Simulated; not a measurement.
# YB2Lu3, a composed functional: a self-consistent calculation at fixed positions

Program: an electronic-structure code (development build), plane waves with its own PAW datasets. The cell is a known structure type with other elements put in, at an estimated volume. It was generated, and needn't be a real material.

## Input

Lengths are in Å, energies in eV and positions fractional. Keys for the starting density, mixing and convergence are left out.

```yaml
crystal:
  lattice:
    - [6.078052, 0.0, 0.0]
    - [-3.039026, 5.263753, 0.0]
    - [0.0, 0.0, 3.357844]
  atoms:
    - { symbol: "Y", position: [0.0, 0.0, 0.0] }
    - { symbol: B, position: [0.3333, 0.6667, 0.0] }
    - { symbol: B, position: [0.6666, 0.3333, 0.0] }
    - { symbol: Lu, position: [0.5, 0.0, 0.5] }
    - { symbol: Lu, position: [0.5, 0.5, 0.5] }
    - { symbol: Lu, position: [0.0, 0.5, 0.5] }
kpoints:
  mp_grid: { grid: [4, 4, 5], shift: [0.0, 0.0, 0.5] }
magnetization:
  spin_polarized: false
scf:
  occupations: { method: cold, width: 0.127 }
  lower_state_search: "off"
hamiltonian:
  pseudopotentials: { kind: paw }
  xc: { exchange: b88, correlation: pbe }
basis:
  ecutwfc: 420
```

## Result

- Free energy: -48475.7162 eV per cell, -8079.2860 eV per atom (its zero depends on the PAW datasets)
- Energy extrapolated to zero smearing: -48475.7142 eV per cell
- Valence electrons: 92
- k-points at the start of the run: 21
- Spin: not polarised

Electrons near each atom are the smooth valence density's integral over a sphere (radii in Å: Y 1.40, B 1.15, Lu 1.40). The spheres may overlap, only waves up to 11 Å⁻¹ are summed, and the values aren't ionic charges.

| Atom | Electrons |
|---|---|
| Y 1 | 8.91 |
| B 2 | 2.88 |
| B 3 | 2.88 |
| Lu 4 | 23.27 |
| Lu 5 | 23.27 |
| Lu 6 | 23.27 |

Long-wave Fourier components of the smooth valence density, as its integral over the cell times exp(-iG·r), in electrons:

| h k l | d, Å | Re | Im |
|---|---|---|---|
| 0 1 0 | 5.264 | -15.9 | 0.00 |
| 1 0 0 | 5.264 | -15.9 | 0.00 |
| 1 -1 0 | 5.264 | -15.9 | 0.00 |
| 0 0 1 | 3.358 | -45.6 | 0.00 |
| 1 1 0 | 3.039 | -8.86 | 0.00 |
| 1 -2 0 | 3.039 | -8.86 | 0.00 |
| 2 -1 0 | 3.039 | -8.86 | 0.00 |
| 0 1 1 | 2.831 | 20.2 | 0.00 |
| 0 1 -1 | 2.831 | 20.2 | 0.00 |
| 1 0 1 | 2.831 | 20.2 | 0.00 |
| 1 0 -1 | 2.831 | 20.2 | 0.00 |
| 1 -1 1 | 2.831 | 20.2 | 0.00 |
| 1 -1 -1 | 2.831 | 20.2 | 0.00 |
| 0 2 0 | 2.632 | 50.7 | 0.00 |

This state isn't known to be the ground state.
